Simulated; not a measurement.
# Sn4Ir10Si2, r2SCAN: a self-consistent calculation at fixed positions

Program: an electronic-structure code (development build), plane waves with its own PAW datasets. The cell is a known structure type with other elements put in, at an estimated volume. It was generated, and needn't be a real material.

## Input

Lengths are in Å, energies in eV and positions fractional. Keys for the starting density, mixing and convergence are left out.

```yaml
crystal:
  lattice:
    - [0.0, 0.0, 4.958324]
    - [5.086191, -5.086191, 2.479162]
    - [5.086191, 5.086191, -2.479162]
  atoms:
    - { symbol: Sn, position: [0.6683, 0.5, 0.8366] }
    - { symbol: Sn, position: [0.1683, 0.1634, 0.5] }
    - { symbol: Sn, position: [0.3317, 0.5, 0.1634] }
    - { symbol: Sn, position: [0.8317, 0.8366, 0.5] }
    - { symbol: Ir, position: [0.21346, 0.85692, 0.28384] }
    - { symbol: Ir, position: [0.07038, 0.71616, 0.85692] }
    - { symbol: Ir, position: [0.78654, 0.14308, 0.71616] }
    - { symbol: Ir, position: [0.92962, 0.28384, 0.14308] }
    - { symbol: Ir, position: [0.28654, 0.28384, 0.85692] }
    - { symbol: Ir, position: [0.42962, 0.85692, 0.71616] }
    - { symbol: Ir, position: [0.71346, 0.71616, 0.14308] }
    - { symbol: Ir, position: [0.57038, 0.14308, 0.28384] }
    - { symbol: Ir, position: [0.75, 0.5, 0.5] }
    - { symbol: Ir, position: [0.25, 0.5, 0.5] }
    - { symbol: Si, position: [0.25, 0.0, 0.0] }
    - { symbol: Si, position: [0.75, 0.0, 0.0] }
kpoints:
  mp_grid: { grid: [4, 3, 3], shift: [0.5, 0.5, 0.5] }
magnetization:
  spin_polarized: false
scf:
  occupations: { method: fermi_dirac, width: 0.049 }
  lower_state_search: "off"
hamiltonian:
  pseudopotentials: { kind: paw }
  xc: r2scan
basis:
  ecutwfc: 500
```

## Result

- Free energy: -144917.2612 eV per cell, -9057.3288 eV per atom (its zero depends on the PAW datasets)
- Energy extrapolated to zero smearing: -144917.2119 eV per cell
- Valence electrons: 234
- k-points at the start of the run: 12
- Spin: not polarised

Electrons near each atom are the smooth valence density's integral over a sphere (radii in Å: Sn 1.40, Ir 1.40, Si 1.40). The spheres may overlap, only waves up to 11 Å⁻¹ are summed, and the values aren't ionic charges.

| Atom | Electrons |
|---|---|
| Sn 1 | 12.50 |
| Sn 2 | 12.50 |
| Sn 3 | 12.50 |
| Sn 4 | 12.50 |
| Ir 5 | 16.00 |
| Ir 6 | 16.00 |
| Ir 7 | 16.00 |
| Ir 8 | 16.00 |
| Ir 9 | 16.00 |
| Ir 10 | 16.00 |
| Ir 11 | 16.00 |
| Ir 12 | 16.00 |
| Ir 13 | 16.17 |
| Ir 14 | 16.17 |
| Si 15 | 3.82 |
| Si 16 | 3.82 |

Long-wave Fourier components of the smooth valence density, as its integral over the cell times exp(-iG·r), in electrons:

| h k l | d, Å | Re | Im |
|---|---|---|---|
| 0 0 1 | 7.193 | -11.1 | 0.00 |
| 0 1 0 | 7.193 | -11.1 | 0.00 |
| 0 1 1 | 5.086 | -4.90 | 0.00 |
| 0 1 -1 | 5.086 | -4.90 | 0.00 |
| 0 0 2 | 3.596 | -16.4 | 0.00 |
| 0 2 0 | 3.596 | -16.4 | 0.00 |
| 1 0 1 | 3.352 | -1.59 | 0.00 |
| 1 0 -2 | 3.352 | 1.59 | 0.00 |
| 1 1 1 | 3.352 | 1.59 | 0.00 |
| 1 1 -2 | 3.352 | -1.59 | 0.00 |
| 1 2 0 | 3.352 | -1.59 | 0.00 |
| 1 2 -1 | 3.352 | 1.59 | 0.00 |
| 1 -1 0 | 3.352 | 1.59 | 0.00 |
| 1 -1 -1 | 3.352 | -1.59 | 0.00 |

This state isn't known to be the ground state.
